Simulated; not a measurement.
# Lu3Se, PBE: a self-consistent calculation at fixed positions

Program: an electronic-structure code (development build), plane waves with its own PAW datasets. The system is an isolated atom, molecule or cluster in a periodic box.

## Input

Lengths are in Å, energies in eV and positions fractional. Keys for the starting density, mixing and convergence are left out.

```yaml
crystal:
  lattice:
    - [11.804666, 0.0, 0.0]
    - [0.0, 12.178566, 0.0]
    - [0.0, 0.0, 10.837831]
  atoms:
    - { symbol: Lu, position: [0.396974305, 0.653726809, 0.610710952] }
    - { symbol: Lu, position: [0.357241029, 0.346273191, 0.486757349] }
    - { symbol: Se, position: [0.52841871, 0.462638674, 0.610889754] }
    - { symbol: Lu, position: [0.642758971, 0.518816708, 0.389110246] }
kpoints:
  mp_grid: { grid: [1, 1, 1], shift: [0.0, 0.0, 0.0] }
magnetization:
  spin_polarized: true
scf:
  occupations: { method: fermi_dirac }
hamiltonian:
  pseudopotentials: { kind: paw }
  xc: pbe
basis:
  ecutwfc: 420
```

## Result

- Free energy: -49660.2600 eV per cell, -12415.0650 eV per atom (its zero depends on the PAW datasets)
- Energy extrapolated to zero smearing: -49660.1426 eV per cell
- Valence electrons: 91
- k-points at the start of the run: 1
- Spin: collinear
- Total spin moment of the cell: about 0.8 μB

Electrons near each atom are the smooth valence density's integral over a sphere (radii in Å: Lu 1.40, Se 1.40). The spheres may overlap, only waves up to 11 Å⁻¹ are summed, and the values aren't ionic charges. The spin moments are the program's own, from other spheres that don't overlap.

| Atom | Electrons | Spin moment, μB |
|---|---|---|
| Lu 1 | 22.61 | 0.10 |
| Lu 2 | 22.61 | 0.10 |
| Se 3 | 15.06 | 0.00 |
| Lu 4 | 22.60 | 0.10 |

Long-wave Fourier components of the smooth valence density, as its integral over the cell times exp(-iG·r), in electrons:

| h k l | d, Å | Re | Im |
|---|---|---|---|
| 0 1 0 | 12.179 | -66.7 | -0.80 |
| 1 0 0 | 11.805 | -64.7 | -11.8 |
| 0 0 1 | 10.838 | -72.5 | 7.97 |
| 1 1 0 | 8.476 | 43.1 | -3.83 |
| 1 -1 0 | 8.476 | 52.9 | -0.72 |
| 0 1 1 | 8.096 | 42.6 | 2.87 |
| 0 1 -1 | 8.096 | 62.1 | 6.98 |
| 1 0 1 | 7.984 | 68.4 | 1.97 |
| 1 0 -1 | 7.984 | 33.9 | 23.7 |
| 1 1 1 | 6.677 | -36.9 | 13.9 |
| 1 1 -1 | 6.677 | -24.0 | -18.1 |
| 1 -1 1 | 6.677 | -65.2 | -3.24 |
| 1 -1 -1 | 6.677 | -23.6 | 4.92 |
| 0 2 0 | 6.089 | 19.0 | 1.40 |

This state isn't known to be the ground state.
